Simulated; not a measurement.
# RuScBa2O6, r2SCAN: a self-consistent calculation at fixed positions

Program: an electronic-structure code (development build), plane waves with its own PAW datasets. The cell is a known structure type with other elements put in, at an estimated volume. It was generated, and needn't be a real material.

## Input

Lengths are in Å, energies in eV and positions fractional. Keys for the starting density, mixing and convergence are left out.

```yaml
crystal:
  lattice:
    - [0.0, 4.07723058, 4.07723058]
    - [4.07723058, 0.0, 4.07723058]
    - [4.07723058, 4.07723058, 0.0]
  atoms:
    - { symbol: Ru, position: [0.0, 0.0, 0.0], spin: 3.0 }
    - { symbol: Sc, position: [0.5, 0.5, 0.5] }
    - { symbol: Ba, position: [0.25, 0.25, 0.25] }
    - { symbol: Ba, position: [0.75, 0.75, 0.75] }
    - { symbol: O, position: [0.759980391, 0.240019609, 0.240019609] }
    - { symbol: O, position: [0.240019609, 0.759980391, 0.759980391] }
    - { symbol: O, position: [0.240019609, 0.759980391, 0.240019609] }
    - { symbol: O, position: [0.759980391, 0.240019609, 0.759980391] }
    - { symbol: O, position: [0.240019609, 0.240019609, 0.759980391] }
    - { symbol: O, position: [0.759980391, 0.759980391, 0.240019609] }
kpoints:
  mp_grid: { grid: [4, 4, 4], shift: [0.0, 0.0, 0.0] }
magnetization:
  spin_polarized: true
scf:
  occupations: { method: gaussian, width: 0.0119 }
hamiltonian:
  pseudopotentials: { kind: paw }
  xc: r2scan
basis:
  ecutwfc: 500
```

## Result

- Free energy: -23383.7553 eV per cell, -2338.3755 eV per atom (its zero depends on the PAW datasets)
- Energy extrapolated to zero smearing: -23383.7553 eV per cell
- Valence electrons: 83
- k-points at the start of the run: 8
- Spin: collinear
- Total spin moment of the cell: about 3.0 μB

Electrons near each atom are the smooth valence density's integral over a sphere (radii in Å: Ru 1.40, Sc 1.40, Ba 1.40, O 0.95). The spheres may overlap, only waves up to 11 Å⁻¹ are summed, and the values aren't ionic charges. The spin moments are the program's own, from other spheres that don't overlap.

| Atom | Electrons | Spin moment, μB |
|---|---|---|
| Ru 1 | 15.80 | 1.56 |
| Sc 2 | 9.95 | 0.00 |
| Ba 3 | 7.39 | 0.01 |
| Ba 4 | 7.39 | 0.01 |
| O 5 | 5.73 | 0.13 |
| O 6 | 5.73 | 0.13 |
| O 7 | 5.73 | 0.13 |
| O 8 | 5.73 | 0.13 |
| O 9 | 5.73 | 0.13 |
| O 10 | 5.73 | 0.13 |

Long-wave Fourier components of the smooth valence density, as its integral over the cell times exp(-iG·r), in electrons:

| h k l | d, Å | Re | Im |
|---|---|---|---|
| 0 0 1 | 4.708 | 6.19 | 0.00 |
| 0 1 0 | 4.708 | 6.19 | 0.00 |
| 1 0 0 | 4.708 | 6.19 | 0.00 |
| 1 1 1 | 4.708 | 6.19 | 0.00 |
| 0 1 1 | 4.077 | 19.2 | 0.00 |
| 1 0 1 | 4.077 | 19.2 | 0.00 |
| 1 1 0 | 4.077 | 19.2 | 0.00 |
| 0 1 -1 | 2.883 | 12.7 | 0.00 |
| 1 0 -1 | 2.883 | 12.7 | 0.00 |
| 1 1 2 | 2.883 | 12.7 | 0.00 |
| 1 -1 0 | 2.883 | 12.7 | 0.00 |
| 1 2 1 | 2.883 | 12.7 | 0.00 |
| 2 1 1 | 2.883 | 12.7 | 0.00 |
| 0 1 2 | 2.459 | 1.96 | 0.00 |

This state isn't known to be the ground state.
